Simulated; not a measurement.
# SrSb2O6, r2SCAN: a self-consistent calculation at fixed positions

Program: an electronic-structure code (development build), plane waves with its own PAW datasets. The cell is a slab in vacuum. It was generated, and needn't be a real material.

## Input

Lengths are in Å, energies in eV and positions fractional. Keys for the starting density, mixing and convergence are left out.

```yaml
crystal:
  lattice:
    - [5.408848, 0.0, 0.0]
    - [0.001269, 5.490823, 0.0]
    - [0.0, 0.0, 20.10209928]
  atoms:
    - { symbol: Sr, position: [0.402779, 0.000443, 0.57331915] }
    - { symbol: Sb, position: [0.436253, 0.509553, 0.42284141] }
    - { symbol: Sb, position: [0.917912, 0.480024, 0.49708756] }
    - { symbol: O, position: [0.750455, 0.309604, 0.42867987] }
    - { symbol: O, position: [0.768142, 0.319839, 0.57715859] }
    - { symbol: O, position: [0.233489, 0.295035, 0.48499082] }
    - { symbol: O, position: [0.019327, 0.706605, 0.57457946] }
    - { symbol: O, position: [0.621151, 0.705759, 0.48303166] }
    - { symbol: O, position: [0.103051, 0.691877, 0.4268157] }
kpoints:
  mp_grid: { grid: [4, 4, 1], shift: [0.0, 0.0, 0.0] }
magnetization:
  spin_polarized: false
scf:
  occupations: { method: fermi_dirac, width: 0.0188 }
  lower_state_search: "off"
hamiltonian:
  pseudopotentials: { kind: paw }
  xc: r2scan
efield:
  axis: 3
  dipole_correction: true
basis:
  ecutwfc: 500
```

## Result

- Free energy: -19960.3049 eV per cell, -2217.8117 eV per atom (its zero depends on the PAW datasets)
- Energy extrapolated to zero smearing: -19960.2994 eV per cell
- Valence electrons: 76
- k-points at the start of the run: 10
- Spin: not polarised

Electrons near each atom are the smooth valence density's integral over a sphere (radii in Å: Sr 1.40, Sb 1.40, O 0.95). The spheres may overlap, only waves up to 11 Å⁻¹ are summed, and the values aren't ionic charges.

| Atom | Electrons |
|---|---|
| Sr 1 | 7.90 |
| Sb 2 | 13.48 |
| Sb 3 | 13.79 |
| O 4 | 5.74 |
| O 5 | 5.55 |
| O 6 | 5.75 |
| O 7 | 5.51 |
| O 8 | 5.78 |
| O 9 | 5.60 |

Long-wave Fourier components of the smooth valence density, as its integral over the cell times exp(-iG·r), in electrons:

| h k l | d, Å | Re | Im |
|---|---|---|---|
| 0 0 1 | 20.102 | -69.8 | -3.80 |
| 0 0 2 | 10.051 | 53.2 | 6.88 |
| 0 0 3 | 6.701 | -31.0 | -8.79 |
| 0 1 0 | 5.491 | -27.9 | -0.44 |
| 1 0 0 | 5.409 | 0.94 | 2.66 |
| 0 1 1 | 5.297 | 26.5 | 9.64 |
| 0 1 -1 | 5.297 | 25.7 | -8.54 |
| 1 0 1 | 5.223 | -3.40 | 0.75 |
| 1 0 -1 | 5.223 | 0.17 | -6.35 |
| 0 0 4 | 5.026 | 9.30 | 9.43 |
| 0 1 2 | 4.819 | -21.8 | -16.6 |
| 0 1 -2 | 4.819 | -20.6 | 14.9 |
| 1 0 2 | 4.763 | 6.39 | -2.95 |
| 1 0 -2 | 4.763 | 0.41 | 9.23 |

This state isn't known to be the ground state.
